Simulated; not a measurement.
# CdCN2In2Sb4, r2SCAN: a self-consistent calculation at fixed positions

Program: an electronic-structure code (development build), plane waves with its own PAW datasets. The cell is a stack of two films. It was generated, and needn't be a real material.

## Input

Lengths are in Å, energies in eV and positions fractional. Keys for the starting density, mixing and convergence are left out.

```yaml
crystal:
  lattice:
    - [3.407366, -0.004586, 0.011125]
    - [-0.00759, 5.637002, 0.001336]
    - [0.034154, 0.002477, 10.404483]
  atoms:
    - { symbol: Cd, position: [0.406014, 0.633669, 0.113431] }
    - { symbol: C, position: [0.896136, 0.159836, 0.12232] }
    - { symbol: "N", position: [0.905864, 0.961824, 0.166357] }
    - { symbol: "N", position: [0.928688, 0.381737, 0.078857] }
    - { symbol: In, position: [0.538333, 0.33439, 0.597699] }
    - { symbol: In, position: [0.108745, 0.799959, 0.937194] }
    - { symbol: Sb, position: [0.561927, 0.487265, 0.852655] }
    - { symbol: Sb, position: [0.588748, 0.127227, 0.340469] }
    - { symbol: Sb, position: [0.056704, 0.98952, 0.69547] }
    - { symbol: Sb, position: [0.068203, 0.643568, 0.50458] }
kpoints:
  mp_grid: { grid: [5, 3, 2], shift: [0.5, 0.5, 0.0] }
magnetization:
  spin_polarized: false
scf:
  occupations: { method: fermi_dirac }
  lower_state_search: "off"
hamiltonian:
  pseudopotentials: { kind: paw }
  xc: r2scan
basis:
  ecutwfc: 500
```

## Result

- Free energy: -46500.4465 eV per cell, -4650.0446 eV per atom (its zero depends on the PAW datasets)
- Energy extrapolated to zero smearing: -46500.3784 eV per cell
- Valence electrons: 120
- k-points at the start of the run: 16
- Spin: not polarised

Electrons near each atom are the smooth valence density's integral over a sphere (radii in Å: Cd 1.40, C 1.06, N 1.02, In 1.40, Sb 1.40). The spheres may overlap, only waves up to 11 Å⁻¹ are summed, and the values aren't ionic charges.

| Atom | Electrons |
|---|---|
| Cd 1 | 18.98 |
| C 2 | 5.04 |
| N 3 | 5.36 |
| N 4 | 5.16 |
| In 5 | 11.85 |
| In 6 | 11.96 |
| Sb 7 | 13.31 |
| Sb 8 | 13.01 |
| Sb 9 | 13.23 |
| Sb 10 | 13.22 |

Long-wave Fourier components of the smooth valence density, as its integral over the cell times exp(-iG·r), in electrons:

| h k l | d, Å | Re | Im |
|---|---|---|---|
| 0 0 1 | 10.404 | 7.13 | 3.31 |
| 0 1 0 | 5.637 | -10.1 | 9.89 |
| 0 0 2 | 5.202 | 8.07 | -15.6 |
| 0 1 1 | 4.957 | -9.40 | 13.0 |
| 0 1 -1 | 4.955 | -8.91 | 19.5 |
| 0 1 2 | 3.824 | -16.6 | 18.6 |
| 0 1 -2 | 3.822 | -22.1 | 9.83 |
| 0 0 3 | 3.468 | -8.21 | -4.14 |
| 1 0 0 | 3.407 | -4.58 | -4.89 |
| 1 0 1 | 3.244 | 0.10 | 3.97 |
| 1 0 -1 | 3.232 | -7.21 | -12.7 |
| 0 1 3 | 2.954 | 31.0 | -17.4 |
| 0 1 -3 | 2.953 | 23.7 | -14.6 |
| 1 -1 0 | 2.920 | 0.54 | -10.2 |

This state isn't known to be the ground state.
